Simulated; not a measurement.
# C4Si2N2, r2SCAN: a self-consistent calculation at fixed positions

Program: an electronic-structure code (development build), plane waves with its own PAW datasets. The cell is a known structure type with other elements put in, then strained and with its atoms displaced. It was generated, and needn't be a real material.

## Input

Lengths are in Å, energies in eV and positions fractional. Keys for the starting density, mixing and convergence are left out.

```yaml
crystal:
  lattice:
    - [3.845148, 0.050914, 0.006984]
    - [0.051559, 3.901981, 0.022992]
    - [0.006982, 0.022699, 3.832178]
  atoms:
    - { symbol: C, position: [0.488789, 0.209147, 0.240974] }
    - { symbol: C, position: [0.500217, 0.754271, 0.764382] }
    - { symbol: Si, position: [0.000957, 0.722793, 0.267525] }
    - { symbol: Si, position: [0.962201, 0.268424, 0.738902] }
    - { symbol: "N", position: [0.250832, 0.954935, 0.011048] }
    - { symbol: "N", position: [0.715848, 0.974684, 0.51484] }
    - { symbol: C, position: [0.710051, 0.496193, 0.022001] }
    - { symbol: C, position: [0.259622, 0.501714, 0.479197] }
kpoints:
  mp_grid: { grid: [5, 5, 5], shift: [0.5, 0.5, 0.0] }
magnetization:
  spin_polarized: false
scf:
  occupations: { method: cold, width: 0.0906 }
  lower_state_search: "off"
hamiltonian:
  pseudopotentials: { kind: paw }
  xc: r2scan
basis:
  ecutwfc: 500
```

## Result

- Free energy: -3044.3520 eV per cell, -380.5440 eV per atom (its zero depends on the PAW datasets)
- Energy extrapolated to zero smearing: -3044.3522 eV per cell
- Valence electrons: 34
- k-points at the start of the run: 63
- Spin: not polarised

Electrons near each atom are the smooth valence density's integral over a sphere (radii in Å: C 1.06, Si 1.40, N 1.02). The spheres may overlap, only waves up to 11 Å⁻¹ are summed, and the values aren't ionic charges.

| Atom | Electrons |
|---|---|
| C 1 | 4.09 |
| C 2 | 4.30 |
| Si 3 | 6.72 |
| Si 4 | 5.52 |
| N 5 | 5.42 |
| N 6 | 5.47 |
| C 7 | 4.61 |
| C 8 | 4.59 |

Long-wave Fourier components of the smooth valence density, as its integral over the cell times exp(-iG·r), in electrons:

| h k l | d, Å | Re | Im |
|---|---|---|---|
| 0 1 0 | 3.901 | 1.72 | 1.78 |
| 1 0 0 | 3.844 | -3.56 | 0.01 |
| 0 0 1 | 3.832 | 0.06 | -0.75 |
| 1 1 0 | 2.775 | -0.33 | -0.05 |
| 0 1 1 | 2.750 | -2.10 | 0.61 |
| 1 0 1 | 2.719 | -1.06 | -1.78 |
| 0 1 -1 | 2.718 | 2.19 | 0.05 |
| 1 0 -1 | 2.709 | 0.64 | -1.73 |
| 1 -1 0 | 2.703 | -1.40 | 0.12 |
| 1 1 1 | 2.259 | 5.10 | -7.88 |
| 1 1 -1 | 2.236 | -1.14 | -8.47 |
| 1 -1 -1 | 2.215 | 3.53 | -8.29 |
| 1 -1 1 | 2.203 | -3.97 | -7.78 |
| 0 2 0 | 1.950 | 3.99 | 1.23 |

This state isn't known to be the ground state.
